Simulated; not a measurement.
# W3O3Cl12, r2SCAN: a self-consistent calculation at fixed positions

Program: an electronic-structure code (development build), plane waves with its own PAW datasets. The cell is a slab in vacuum. It was generated, and needn't be a real material.

## Input

Lengths are in Å, energies in eV and positions fractional. Keys for the starting density, mixing and convergence are left out.

```yaml
crystal:
  lattice:
    - [4.04823, 0.0, 0.0]
    - [1.912337, -5.931837, 0.0]
    - [0.0, 0.0, 34.32098616]
  atoms:
    - { symbol: W, position: [0.728045, 0.997441, 0.32470486] }
    - { symbol: W, position: [0.146223, 0.010135, 0.50555635] }
    - { symbol: W, position: [0.571953, 0.042349, 0.67696769] }
    - { symbol: O, position: [0.247351, 0.990399, 0.32636116] }
    - { symbol: O, position: [0.694746, 0.012962, 0.50020351] }
    - { symbol: O, position: [0.122211, 0.038368, 0.67264951] }
    - { symbol: Cl, position: [0.682012, 0.216974, 0.3835758] }
    - { symbol: Cl, position: [0.077845, 0.214419, 0.55945924] }
    - { symbol: Cl, position: [0.54614, 0.219889, 0.73303139] }
    - { symbol: Cl, position: [0.668438, 0.341407, 0.28796268] }
    - { symbol: Cl, position: [0.106486, 0.341376, 0.46637546] }
    - { symbol: Cl, position: [0.50698, 0.355916, 0.64086939] }
    - { symbol: Cl, position: [0.91329, 0.809119, 0.26696861] }
    - { symbol: Cl, position: [0.324984, 0.842132, 0.44166691] }
    - { symbol: Cl, position: [0.784138, 0.82107, 0.61730579] }
    - { symbol: Cl, position: [0.943344, 0.700504, 0.35679965] }
    - { symbol: Cl, position: [0.326826, 0.706387, 0.53668489] }
    - { symbol: Cl, position: [0.809378, 0.730033, 0.71101293] }
kpoints:
  mp_grid: { grid: [5, 3, 1], shift: [0.5, 0.0, 0.0] }
magnetization:
  spin_polarized: false
scf:
  occupations: { method: fermi_dirac }
hamiltonian:
  pseudopotentials: { kind: paw }
  xc: r2scan
basis:
  ecutwfc: 500
efield:
  axis: 3
  dipole_correction: true
```

## Result

- Free energy: -45914.0342 eV per cell, -2550.7797 eV per atom (its zero depends on the PAW datasets)
- Energy extrapolated to zero smearing: -45914.0055 eV per cell
- Valence electrons: 144
- k-points at the start of the run: 8
- Spin: not polarised

Electrons near each atom are the smooth valence density's integral over a sphere (radii in Å: W 1.40, O 0.95, Cl 1.28). The spheres may overlap, only waves up to 11 Å⁻¹ are summed, and the values aren't ionic charges.

| Atom | Electrons |
|---|---|
| W 1 | 12.55 |
| W 2 | 12.81 |
| W 3 | 12.77 |
| O 4 | 5.66 |
| O 5 | 5.69 |
| O 6 | 5.70 |
| Cl 7 | 6.17 |
| Cl 8 | 6.30 |
| Cl 9 | 6.31 |
| Cl 10 | 6.17 |
| Cl 11 | 6.18 |
| Cl 12 | 6.25 |
| Cl 13 | 6.21 |
| Cl 14 | 6.16 |
| Cl 15 | 6.17 |
| Cl 16 | 6.37 |
| Cl 17 | 6.38 |
| Cl 18 | 6.30 |

Long-wave Fourier components of the smooth valence density, as the integral over the cell of the density times exp(-iG·r), in electrons:

| h k l | d, Å | Re | Im |
|---|---|---|---|
| 0 0 1 | 34.321 | -88.3 | 0.64 |
| 0 0 2 | 17.160 | -8.06 | -1.25 |
| 0 0 3 | 11.440 | 35.0 | 1.71 |
| 0 0 4 | 8.580 | 11.1 | -1.97 |
| 0 0 5 | 6.864 | -48.5 | 2.16 |
| 0 1 0 | 5.932 | 47.5 | -4.05 |
| 0 1 1 | 5.845 | -23.2 | 3.06 |
| 0 1 -1 | 5.845 | -37.0 | 2.12 |
| 0 0 6 | 5.720 | 36.6 | -2.23 |
| 0 1 2 | 5.606 | -4.62 | 0.12 |
| 0 1 -2 | 5.606 | 0.90 | 0.20 |
| 0 1 3 | 5.266 | 8.62 | -1.75 |
| 0 1 -3 | 5.266 | 17.5 | -0.78 |
| 0 0 7 | 4.903 | -8.46 | 1.99 |

This state isn't known to be the ground state.
